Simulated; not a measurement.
# Y2Se4V2O2, a composed functional: a self-consistent calculation at fixed positions

Program: an electronic-structure code (development build), plane waves with its own PAW datasets. The cell is a known structure type with other elements put in, at an estimated volume. It was generated, and needn't be a real material.

## Input

Lengths are in Å, energies in eV and positions fractional. Keys for the starting density, mixing and convergence are left out.

```yaml
crystal:
  lattice:
    - [0.0, 3.881466, 0.0]
    - [5.849569, -1.940733, 0.0]
    - [0.028199, 0.0, -8.427058]
  atoms:
    - { symbol: "Y", position: [0.23032, 0.46064, 0.80207] }
    - { symbol: "Y", position: [0.76968, 0.53936, 0.19793] }
    - { symbol: Se, position: [0.95307, 0.90614, 0.80056] }
    - { symbol: Se, position: [0.04693, 0.09386, 0.19944] }
    - { symbol: Se, position: [0.64068, 0.28136, 0.53517] }
    - { symbol: Se, position: [0.35932, 0.71864, 0.46483] }
    - { symbol: V, position: [0.5, 0.0, 0.0] }
    - { symbol: V, position: [0.0, 0.0, 0.5] }
    - { symbol: O, position: [0.6629, 0.3258, 0.9418] }
    - { symbol: O, position: [0.3371, 0.6742, 0.0582] }
kpoints:
  mp_grid: { grid: [3, 2, 1], shift: [0, 0, 0] }
magnetization:
  spin_polarized: false
scf:
  occupations: { method: fermi_dirac }
hamiltonian:
  pseudopotentials: { kind: paw }
  xc:
    exchange: hjs_pbesol
    correlation: pbesol
    exx: { coeff: 0.184, omega: 0.226 }
basis:
  ecutwfc: 420
```

## Result

The hybrid ran on the mesh above. Its free energy and density were then corrected to a 5×3×2 mesh, by adding the change that a PBEsol run showed between the two meshes.

- Free energy: -36270.9442 eV per cell, -3627.0944 eV per atom (its zero depends on the PAW datasets)
- Valence electrons: 124
- k-points at the start of the run: 4
- Spin: not polarised

Electrons near each atom are the smooth valence density's integral over a sphere (radii in Å: Y 1.40, Se 1.40, V 1.40, O 0.95). The spheres may overlap, only waves up to 11 Å⁻¹ are summed, and the values aren't ionic charges.

| Atom | Electrons |
|---|---|
| Y 1 | 8.64 |
| Y 2 | 8.64 |
| Se 3 | 15.13 |
| Se 4 | 15.13 |
| Se 5 | 15.10 |
| Se 6 | 15.10 |
| V 7 | 12.34 |
| V 8 | 12.07 |
| O 9 | 5.67 |
| O 10 | 5.67 |

Long-wave Fourier components of the smooth valence density, as its integral over the cell times exp(-iG·r), in electrons:

| h k l | d, Å | Re | Im |
|---|---|---|---|
| 0 0 1 | 8.427 | -3.08 | 0.00 |
| 0 1 0 | 5.849 | 19.0 | 0.00 |
| 0 1 1 | 4.813 | 1.32 | 0.00 |
| 0 1 -1 | 4.798 | 4.31 | 0.00 |
| 0 0 2 | 4.213 | 19.3 | 0.00 |
| 1 0 0 | 3.684 | 4.23 | 0.00 |
| 1 -1 0 | 3.684 | 4.23 | 0.00 |
| 0 1 2 | 3.424 | -6.52 | 0.00 |
| 0 1 -2 | 3.413 | 13.9 | 0.00 |
| 1 0 1 | 3.377 | -2.95 | 0.00 |
| 1 -1 -1 | 3.377 | -2.95 | 0.00 |
| 1 0 -1 | 3.374 | 1.97 | 0.00 |
| 1 -1 1 | 3.374 | 1.96 | 0.00 |
| 0 2 0 | 2.925 | 8.55 | 0.00 |

This state isn't known to be the ground state.
